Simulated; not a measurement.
# Ge4LiFe5Al, PBE: a self-consistent calculation at fixed positions

Program: an electronic-structure code (development build), plane waves with its own PAW datasets. The cell is a crystal's, with a point defect. It was generated, and needn't be a real material.

## Input

Lengths are in Å, energies in eV and positions fractional. Keys for the starting density, mixing and convergence are left out.

```yaml
crystal:
  lattice:
    - [5.128282, -0.001433, -0.011302]
    - [-2.565382, 4.492367, 0.006508]
    - [-0.013854, -2.993144, 6.662464]
  atoms:
    - { symbol: Ge, position: [0.277834, 0.638424, 0.999331] }
    - { symbol: Ge, position: [0.710677, 0.365967, 0.998027] }
    - { symbol: Li, position: [0.997395, 0.917515, 0.951855] }
    - { symbol: Fe, position: [0.598089, 0.688977, 0.320416] }
    - { symbol: Fe, position: [0.583429, 0.204839, 0.303261] }
    - { symbol: Al, position: [0.064732, 0.720817, 0.332455] }
    - { symbol: Fe, position: [0.407292, 0.315844, 0.705961] }
    - { symbol: Fe, position: [0.874317, 0.256542, 0.663909] }
    - { symbol: Fe, position: [0.447323, 0.805641, 0.696794] }
    - { symbol: Ge, position: [0.128256, 0.256083, 0.417471] }
    - { symbol: Ge, position: [0.859357, 0.769187, 0.629934] }
kpoints:
  mp_grid: { grid: [4, 5, 3], shift: [0.5, 0.5, 0.5] }
magnetization:
  spin_polarized: false
scf:
  occupations: { method: gaussian, width: 0.056 }
  lower_state_search: "off"
hamiltonian:
  pseudopotentials: { kind: paw }
  xc: pbe
basis:
  ecutwfc: 420
```

## Result

- Free energy: -40322.4289 eV per cell, -3665.6754 eV per atom (its zero depends on the PAW datasets)
- Energy extrapolated to zero smearing: -40322.4164 eV per cell
- Valence electrons: 142
- k-points at the start of the run: 30
- Spin: not polarised

Electrons near each atom are the smooth valence density's integral over a sphere (radii in Å: Ge 1.40, Li 1.40, Fe 1.40, Al 1.40). The spheres may overlap, only waves up to 11 Å⁻¹ are summed, and the values aren't ionic charges.

| Atom | Electrons |
|---|---|
| Ge 1 | 13.05 |
| Ge 2 | 13.16 |
| Li 3 | 2.98 |
| Fe 4 | 15.90 |
| Fe 5 | 15.73 |
| Al 6 | 2.57 |
| Fe 7 | 15.94 |
| Fe 8 | 16.06 |
| Fe 9 | 15.97 |
| Ge 10 | 13.37 |
| Ge 11 | 13.43 |

Long-wave Fourier components of the smooth valence density, as its integral over the cell times exp(-iG·r), in electrons:

| h k l | d, Å | Re | Im |
|---|---|---|---|
| 0 0 1 | 6.663 | -20.7 | 15.7 |
| 0 1 -1 | 4.382 | -9.95 | 6.26 |
| 1 -1 0 | 4.352 | -0.40 | 9.38 |
| 1 0 0 | 4.343 | -23.3 | 12.3 |
| 0 1 0 | 4.098 | -14.6 | -10.9 |
| 1 0 -1 | 4.073 | -9.42 | -12.7 |
| 1 -1 1 | 4.063 | -26.1 | -12.6 |
| 0 1 -2 | 3.340 | -17.7 | 4.90 |
| 1 -1 -1 | 3.332 | -15.5 | -6.97 |
| 0 0 2 | 3.332 | -16.6 | -6.95 |
| 1 0 1 | 3.318 | 1.54 | 1.44 |
| 0 1 1 | 2.987 | -13.2 | 8.13 |
| 1 0 -2 | 2.980 | 20.4 | -0.56 |
| 1 -1 2 | 2.969 | -6.31 | 7.13 |

This state isn't known to be the ground state.
